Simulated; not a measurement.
# NaO2Rh, PBE: a self-consistent calculation at fixed positions

Program: an electronic-structure code (development build), plane waves with its own PAW datasets. The cell is strained, with displaced atoms. It was generated, and needn't be a real material.

## Input

Lengths are in Å, energies in eV and positions fractional. Keys for the starting density, mixing and convergence are left out.

```yaml
crystal:
  lattice:
    - [3.019793, 0.049805, -0.043552]
    - [-1.466764, 2.785001, -0.047528]
    - [-0.101538, -2.007003, 5.504995]
  atoms:
    - { symbol: Na, position: [0.001341, 0.00383, 0.000269] }
    - { symbol: O, position: [0.241654, 0.465609, 0.700774] }
    - { symbol: O, position: [0.779359, 0.540578, 0.305954] }
    - { symbol: Rh, position: [0.493252, 0.995445, 0.500721] }
kpoints:
  mp_grid: { grid: [7, 7, 4], shift: [0.0, 0.5, 0.5] }
magnetization:
  spin_polarized: false
scf:
  occupations: { method: fermi_dirac, width: 0.0195 }
  lower_state_search: "off"
hamiltonian:
  pseudopotentials: { kind: paw }
  xc: pbe
basis:
  ecutwfc: 420
```

## Result

- Free energy: -9023.4909 eV per cell, -2255.8727 eV per atom (its zero depends on the PAW datasets)
- Energy extrapolated to zero smearing: -9023.4909 eV per cell
- Valence electrons: 38
- k-points at the start of the run: 98
- Spin: not polarised

Electrons near each atom are the smooth valence density's integral over a sphere (radii in Å: Na 1.40, O 0.95, Rh 1.40). The spheres may overlap, only waves up to 11 Å⁻¹ are summed, and the values aren't ionic charges.

| Atom | Electrons |
|---|---|
| Na 1 | 8.40 |
| O 2 | 5.63 |
| O 3 | 5.64 |
| Rh 4 | 16.49 |

Long-wave Fourier components of the smooth valence density, as the integral over the cell of the density times exp(-iG·r), in electrons:

| h k l | d, Å | Re | Im |
|---|---|---|---|
| 0 0 1 | 5.452 | -10.1 | 0.13 |
| 0 1 -1 | 2.788 | -2.72 | -0.47 |
| 0 0 2 | 2.726 | 9.47 | 0.17 |
| 1 0 0 | 2.637 | -2.25 | -0.51 |
| 0 1 0 | 2.616 | 7.83 | 0.27 |
| 1 0 -1 | 2.594 | 7.74 | 0.75 |
| 1 -1 0 | 2.591 | -2.15 | -0.06 |
| 1 -1 1 | 2.499 | 7.54 | 0.68 |
| 0 1 -2 | 2.368 | 21.1 | 0.34 |
| 1 -1 -1 | 2.209 | 19.5 | 0.08 |
| 1 0 1 | 2.202 | 19.4 | -0.30 |
| 1 0 -2 | 2.129 | 1.49 | -0.49 |
| 0 1 1 | 2.081 | 1.64 | -0.45 |
| 1 -1 2 | 2.047 | 1.59 | -0.24 |

This state isn't known to be the ground state.
